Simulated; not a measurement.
# V2F4, PBE +U: a self-consistent calculation at fixed positions

Program: an electronic-structure code (development build), plane waves with its own PAW datasets. The cell is a known structure type with other elements put in, at an estimated volume. It was generated, and needn't be a real material.

## Input

Lengths are in Å, energies in eV and positions fractional. Keys for the starting density, mixing and convergence are left out.

```yaml
crystal:
  lattice:
    - [4.95598714, 0.0, 0.0]
    - [0.0, 4.95598714, 0.0]
    - [0.0, 0.0, 3.25782645]
  atoms:
    - { symbol: V, position: [0.0, 0.0, 0.0], spin: 3.0 }
    - { symbol: V, position: [0.5, 0.5, 0.5], spin: 3.0 }
    - { symbol: F, position: [0.304, 0.304, 0.0] }
    - { symbol: F, position: [0.696, 0.696, 0.0] }
    - { symbol: F, position: [0.804, 0.196, 0.5] }
    - { symbol: F, position: [0.196, 0.804, 0.5] }
kpoints:
  mp_grid: { grid: [4, 4, 6], shift: [0.5, 0.5, 0.5] }
magnetization:
  spin_polarized: true
scf:
  occupations: { method: fermi_dirac, width: 0.0143 }
  lower_state_search: full
hamiltonian:
  pseudopotentials: { kind: paw }
  xc: pbe
  hubbard:
    projectors: all-electron-ortho-atomic
    sites: [{ species: V, l: d, u_eff: 5.97 }]
basis:
  ecutwfc: 420
```

## Result

- Free energy: -9059.2122 eV per cell, -1509.8687 eV per atom (its zero depends on the PAW datasets)
- Energy extrapolated to zero smearing: -9059.2122 eV per cell
- Valence electrons: 54
- k-points at the start of the run: 48 (the crystal's symmetry wasn't imposed)
- Spin: collinear
- Total spin moment of the cell: about 0.0 μB

Electrons near each atom are the smooth valence density's integral over a sphere (radii in Å: V 1.40, F 0.96). The spheres may overlap, only waves up to 11 Å⁻¹ are summed, and the values aren't ionic charges. The spin moments are the program's own, from other spheres that don't overlap.

| Atom | Electrons | Spin moment, μB |
|---|---|---|
| V 1 | 11.99 | -2.32 |
| V 2 | 11.99 | 2.32 |
| F 3 | 6.76 | 0.00 |
| F 4 | 6.76 | 0.00 |
| F 5 | 6.76 | 0.00 |
| F 6 | 6.76 | 0.00 |

Long-wave Fourier components of the smooth valence density, as its integral over the cell times exp(-iG·r), in electrons:

| h k l | d, Å | Re | Im |
|---|---|---|---|
| 1 1 0 | 3.504 | 20.8 | 0.00 |
| 1 -1 0 | 3.504 | 20.8 | 0.00 |
| 0 1 1 | 2.722 | 8.66 | 0.00 |
| 0 1 -1 | 2.722 | 8.66 | 0.00 |
| 1 0 1 | 2.722 | 8.66 | 0.00 |
| 1 0 -1 | 2.722 | 8.66 | 0.00 |
| 0 2 0 | 2.478 | -0.63 | 0.00 |
| 2 0 0 | 2.478 | -0.63 | 0.00 |
| 1 1 1 | 2.386 | -16.8 | 0.00 |
| 1 1 -1 | 2.386 | -16.8 | 0.00 |
| 1 -1 1 | 2.386 | 16.8 | 0.00 |
| 1 -1 -1 | 2.386 | 16.8 | 0.00 |
| 1 2 0 | 2.216 | 10.5 | 0.00 |
| 1 -2 0 | 2.216 | -10.5 | 0.00 |

This state isn't known to be the ground state.
